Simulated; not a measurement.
# Ho2As2Sn2, RPBE: a self-consistent calculation at fixed positions

Program: an electronic-structure code (development build), plane waves with its own PAW datasets. The cell is a known structure type with other elements put in, then strained and with its atoms displaced. It was generated, and needn't be a real material.

## Input

Lengths are in Å, energies in eV and positions fractional. Keys for the starting density, mixing and convergence are left out.

```yaml
crystal:
  lattice:
    - [2.321924, 4.069596, 0.044526]
    - [-2.211128, 4.005628, 0.02642]
    - [0.028356, 0.06415, 7.116727]
  atoms:
    - { symbol: Ho, position: [0.001773, 0.94947, 0.026909] }
    - { symbol: Ho, position: [0.041604, 0.959333, 0.507533] }
    - { symbol: As, position: [0.282439, 0.371885, 0.715025] }
    - { symbol: As, position: [0.710462, 0.672254, 0.184977] }
    - { symbol: Sn, position: [0.339422, 0.301397, 0.291779] }
    - { symbol: Sn, position: [0.625775, 0.693471, 0.813928] }
kpoints:
  mp_grid: { grid: [5, 5, 3], shift: [0.0, 0.5, 0.5] }
magnetization:
  spin_polarized: false
scf:
  occupations: { method: fermi_dirac, width: 0.0646 }
  lower_state_search: "off"
hamiltonian:
  pseudopotentials: { kind: paw }
  xc: rpbe
basis:
  ecutwfc: 420
```

## Result

- Free energy: -44446.4020 eV per cell, -7407.7337 eV per atom (its zero depends on the PAW datasets)
- Energy extrapolated to zero smearing: -44446.0734 eV per cell
- Valence electrons: 100
- k-points at the start of the run: 38
- Spin: not polarised

Electrons near each atom are the smooth valence density's integral over a sphere (radii in Å: Ho 1.40, As 1.40, Sn 1.40). The spheres may overlap, only waves up to 11 Å⁻¹ are summed, and the values aren't ionic charges.

| Atom | Electrons |
|---|---|
| Ho 1 | 19.23 |
| Ho 2 | 19.08 |
| As 3 | 14.16 |
| As 4 | 14.35 |
| Sn 5 | 12.48 |
| Sn 6 | 12.46 |

Long-wave Fourier components of the smooth valence density, as its integral over the cell times exp(-iG·r), in electrons:

| h k l | d, Å | Re | Im |
|---|---|---|---|
| 0 0 1 | 7.116 | 3.88 | -2.09 |
| 1 1 0 | 4.036 | 5.33 | 5.29 |
| 1 0 0 | 3.999 | 13.8 | -5.86 |
| 0 1 0 | 3.906 | 10.2 | 10.8 |
| 0 0 2 | 3.558 | -2.96 | -7.96 |
| 1 1 1 | 3.538 | -3.10 | -3.67 |
| 1 0 1 | 3.510 | 5.47 | 12.2 |
| 1 1 -1 | 3.484 | -2.42 | -7.18 |
| 1 0 -1 | 3.463 | -8.50 | 17.6 |
| 0 1 1 | 3.427 | -0.29 | 7.43 |
| 0 1 -1 | 3.421 | -2.25 | 16.4 |
| 1 1 2 | 2.692 | 41.4 | -1.89 |
| 1 0 2 | 2.679 | 35.8 | -8.11 |
| 1 1 -2 | 2.646 | 36.9 | 2.98 |

This state isn't known to be the ground state.
